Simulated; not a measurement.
# Ga2H2Sr, PBE: a self-consistent calculation at fixed positions

Program: an electronic-structure code (development build), plane waves with its own PAW datasets. The cell is strained, with displaced atoms. It was generated, and needn't be a real material.

## Input

Lengths are in Å, energies in eV and positions fractional. Keys for the starting density, mixing and convergence are left out.

```yaml
crystal:
  lattice:
    - [2.214053, 3.89697, -0.026729]
    - [-2.240683, 3.912345, -0.005865]
    - [-0.022316, -0.020128, 4.685427]
  atoms:
    - { symbol: Ga, position: [0.310974, 0.320452, 0.462618] }
    - { symbol: Ga, position: [0.63499, 0.703457, 0.55624] }
    - { symbol: H, position: [0.345629, 0.30575, 0.138903] }
    - { symbol: H, position: [0.700254, 0.679873, 0.905264] }
    - { symbol: Sr, position: [0.989898, 0.017874, 0.008139] }
kpoints:
  mp_grid: { grid: [5, 5, 4], shift: [0.0, 0.0, 0.0] }
magnetization:
  spin_polarized: false
scf:
  occupations: { method: fermi_dirac }
  lower_state_search: "off"
hamiltonian:
  pseudopotentials: { kind: paw }
  xc: pbe
basis:
  ecutwfc: 420
```

## Result

- Free energy: -11143.6935 eV per cell, -2228.7387 eV per atom (its zero depends on the PAW datasets)
- Energy extrapolated to zero smearing: -11143.6870 eV per cell
- Valence electrons: 38
- k-points at the start of the run: 51
- Spin: not polarised

Electrons near each atom are the smooth valence density's integral over a sphere (radii in Å: Ga 1.40, H 0.66, Sr 1.40). The spheres may overlap, only waves up to 11 Å⁻¹ are summed, and the values aren't ionic charges.

| Atom | Electrons |
|---|---|
| Ga 1 | 12.31 |
| Ga 2 | 12.20 |
| H 3 | 0.72 |
| H 4 | 0.68 |
| Sr 5 | 8.02 |

Long-wave Fourier components of the smooth valence density, as its integral over the cell times exp(-iG·r), in electrons:

| h k l | d, Å | Re | Im |
|---|---|---|---|
| 0 0 1 | 4.685 | -13.0 | 0.73 |
| 1 1 0 | 3.905 | -7.55 | -1.36 |
| 0 1 0 | 3.881 | -2.11 | -0.15 |
| 1 0 0 | 3.858 | -5.43 | -1.34 |
| 1 1 -1 | 3.012 | 9.49 | 0.92 |
| 1 0 -1 | 2.996 | 18.2 | 3.64 |
| 0 1 1 | 2.995 | 4.57 | -0.80 |
| 1 1 1 | 2.987 | 19.2 | 0.08 |
| 0 1 -1 | 2.983 | 16.1 | -0.38 |
| 1 0 1 | 2.960 | 7.86 | 0.93 |
| 0 0 2 | 2.343 | 16.2 | -1.90 |
| 1 2 0 | 2.254 | 18.4 | -0.25 |
| 2 1 0 | 2.241 | 18.4 | 3.70 |
| 1 -1 0 | 2.227 | 18.2 | 3.86 |

This state isn't known to be the ground state.
